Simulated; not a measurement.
# Au12Cd4, a composed functional: a self-consistent calculation at fixed positions

Program: an electronic-structure code (development build), plane waves with its own PAW datasets. The cell is a known structure type with other elements put in, then strained and with its atoms displaced. It was generated, and needn't be a real material.

## Input

Lengths are in Å, energies in eV and positions fractional. Keys for the starting density, mixing and convergence are left out.

```yaml
crystal:
  lattice:
    - [0.00325, 5.976679, 0.005852]
    - [8.934804, -2.983495, 0.000627]
    - [-0.002387, -0.005861, -5.988414]
  atoms:
    - { symbol: Au, position: [0.509643, 0.502604, 0.756505] }
    - { symbol: Au, position: [0.992071, 0.49811, 0.240519] }
    - { symbol: Au, position: [0.490083, 0.494436, 0.249891] }
    - { symbol: Au, position: [0.991877, 0.488598, 0.768161] }
    - { symbol: Cd, position: [0.348895, 0.719825, 0.007492] }
    - { symbol: Cd, position: [0.156018, 0.279523, 0.503375] }
    - { symbol: Cd, position: [0.626954, 0.268357, 0.98472] }
    - { symbol: Cd, position: [0.867975, 0.725874, 0.497135] }
    - { symbol: Au, position: [0.166024, 0.333378, 0.995766] }
    - { symbol: Au, position: [0.316811, 0.668662, 0.515835] }
    - { symbol: Au, position: [0.841134, 0.668455, 0.9963] }
    - { symbol: Au, position: [0.66015, 0.324262, 0.497304] }
    - { symbol: Au, position: [0.185748, 0.998203, 0.690398] }
    - { symbol: Au, position: [0.288766, 0.999886, 0.191243] }
    - { symbol: Au, position: [0.819463, 0.004723, 0.308601] }
    - { symbol: Au, position: [0.693609, 0.002765, 0.81964] }
kpoints:
  mp_grid: { grid: [3, 2, 3], shift: [0.5, 0.5, 0.5] }
magnetization:
  spin_polarized: false
scf:
  occupations: { method: fermi_dirac }
  lower_state_search: "off"
hamiltonian:
  pseudopotentials: { kind: paw }
  xc: { exchange: { b88: 0.41, slater: 0.59 }, correlation: pbe }
basis:
  ecutwfc: 420
```

## Result

- Free energy: -187917.7991 eV per cell, -11744.8624 eV per atom (its zero depends on the PAW datasets)
- Energy extrapolated to zero smearing: -187917.7005 eV per cell
- Valence electrons: 308
- k-points at the start of the run: 9
- Spin: not polarised

Electrons near each atom are the smooth valence density's integral over a sphere (radii in Å: Au 1.40, Cd 1.40). The spheres may overlap, only waves up to 11 Å⁻¹ are summed, and the values aren't ionic charges.

| Atom | Electrons |
|---|---|
| Au 1 | 18.11 |
| Au 2 | 18.11 |
| Au 3 | 18.06 |
| Au 4 | 18.19 |
| Cd 5 | 18.70 |
| Cd 6 | 18.72 |
| Cd 7 | 18.72 |
| Cd 8 | 18.68 |
| Au 9 | 18.09 |
| Au 10 | 17.91 |
| Au 11 | 18.03 |
| Au 12 | 17.94 |
| Au 13 | 17.60 |
| Au 14 | 17.59 |
| Au 15 | 17.59 |
| Au 16 | 17.59 |

Long-wave Fourier components of the smooth valence density, as its integral over the cell times exp(-iG·r), in electrons:

| h k l | d, Å | Re | Im |
|---|---|---|---|
| 0 1 0 | 8.936 | -46.4 | -2.83 |
| 0 0 1 | 5.988 | 4.52 | 2.55 |
| 1 0 0 | 5.670 | 4.58 | -3.98 |
| 1 -1 0 | 5.666 | 0.78 | -4.74 |
| 0 1 -1 | 4.977 | -4.01 | 1.54 |
| 0 1 1 | 4.973 | -1.44 | -1.31 |
| 0 2 0 | 4.468 | 26.2 | 0.17 |
| 1 1 0 | 4.222 | 3.27 | 6.19 |
| 1 -2 0 | 4.217 | 1.53 | 1.22 |
| 1 0 -1 | 4.122 | -14.6 | 3.98 |
| 1 -1 -1 | 4.119 | -21.2 | 4.27 |
| 1 0 1 | 4.113 | -19.0 | -1.00 |
| 1 -1 1 | 4.113 | -22.1 | -0.59 |
| 0 2 -1 | 3.583 | 5.08 | 0.14 |

This state isn't known to be the ground state.
